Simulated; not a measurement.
# Dy4Cd2Pd4, r2SCAN: a self-consistent calculation at fixed positions

Program: an electronic-structure code (development build), plane waves with its own PAW datasets. The cell is a known structure type with other elements put in, then strained and with its atoms displaced. It was generated, and needn't be a real material.

## Input

Lengths are in Å, energies in eV and positions fractional. Keys for the starting density, mixing and convergence are left out.

```yaml
crystal:
  lattice:
    - [7.80521, 0.034324, 0.003585]
    - [0.034324, 7.740545, 0.064843]
    - [0.001692, 0.030597, 3.651828]
  atoms:
    - { symbol: Dy, position: [0.195875, 0.645029, 0.488188] }
    - { symbol: Dy, position: [0.350878, 0.189233, 0.491871] }
    - { symbol: Dy, position: [0.82302, 0.325782, 0.47035] }
    - { symbol: Dy, position: [0.668276, 0.833932, 0.48755] }
    - { symbol: Cd, position: [0.99522, 0.011204, 0.014733] }
    - { symbol: Cd, position: [0.507264, 0.50531, 0.028916] }
    - { symbol: Pd, position: [0.369508, 0.871383, 0.999229] }
    - { symbol: Pd, position: [0.116764, 0.401503, 0.966709] }
    - { symbol: Pd, position: [0.626755, 0.131482, 0.966545] }
    - { symbol: Pd, position: [0.888307, 0.629968, 0.014923] }
kpoints:
  mp_grid: { grid: [3, 3, 5], shift: [0.0, 0.5, 0.0] }
magnetization:
  spin_polarized: false
scf:
  occupations: { method: gaussian, width: 0.1441 }
hamiltonian:
  pseudopotentials: { kind: paw }
  xc: r2scan
basis:
  ecutwfc: 500
```

## Result

- Free energy: -86939.7992 eV per cell, -8693.9799 eV per atom (its zero depends on the PAW datasets)
- Energy extrapolated to zero smearing: -86939.4968 eV per cell
- Valence electrons: 192
- k-points at the start of the run: 23
- Spin: not polarised

Electrons near each atom are the smooth valence density's integral over a sphere (radii in Å: Dy 1.40, Cd 1.40, Pd 1.40). The spheres may overlap, only waves up to 11 Å⁻¹ are summed, and the values aren't ionic charges.

| Atom | Electrons |
|---|---|
| Dy 1 | 17.94 |
| Dy 2 | 17.84 |
| Dy 3 | 17.87 |
| Dy 4 | 17.84 |
| Cd 5 | 18.71 |
| Cd 6 | 18.81 |
| Pd 7 | 17.37 |
| Pd 8 | 17.53 |
| Pd 9 | 17.47 |
| Pd 10 | 17.43 |

Long-wave Fourier components of the smooth valence density, as its integral over the cell times exp(-iG·r), in electrons:

| h k l | d, Å | Re | Im |
|---|---|---|---|
| 1 0 0 | 7.805 | -3.54 | 1.09 |
| 0 1 0 | 7.739 | -5.83 | -1.36 |
| 1 1 0 | 5.520 | -8.66 | 6.62 |
| 1 -1 0 | 5.472 | -16.2 | 5.77 |
| 2 0 0 | 3.902 | 1.06 | 3.29 |
| 0 2 0 | 3.870 | 2.73 | -3.55 |
| 0 0 1 | 3.651 | 26.2 | -5.31 |
| 2 1 0 | 3.497 | 5.58 | -0.19 |
| 1 2 0 | 3.479 | 2.61 | -5.86 |
| 2 -1 0 | 3.472 | -1.63 | 6.94 |
| 1 -2 0 | 3.455 | 13.8 | -3.00 |
| 0 1 1 | 3.324 | 4.27 | 6.29 |
| 1 0 1 | 3.308 | 8.41 | 0.37 |
| 1 0 -1 | 3.306 | 3.41 | 0.54 |

This state isn't known to be the ground state.
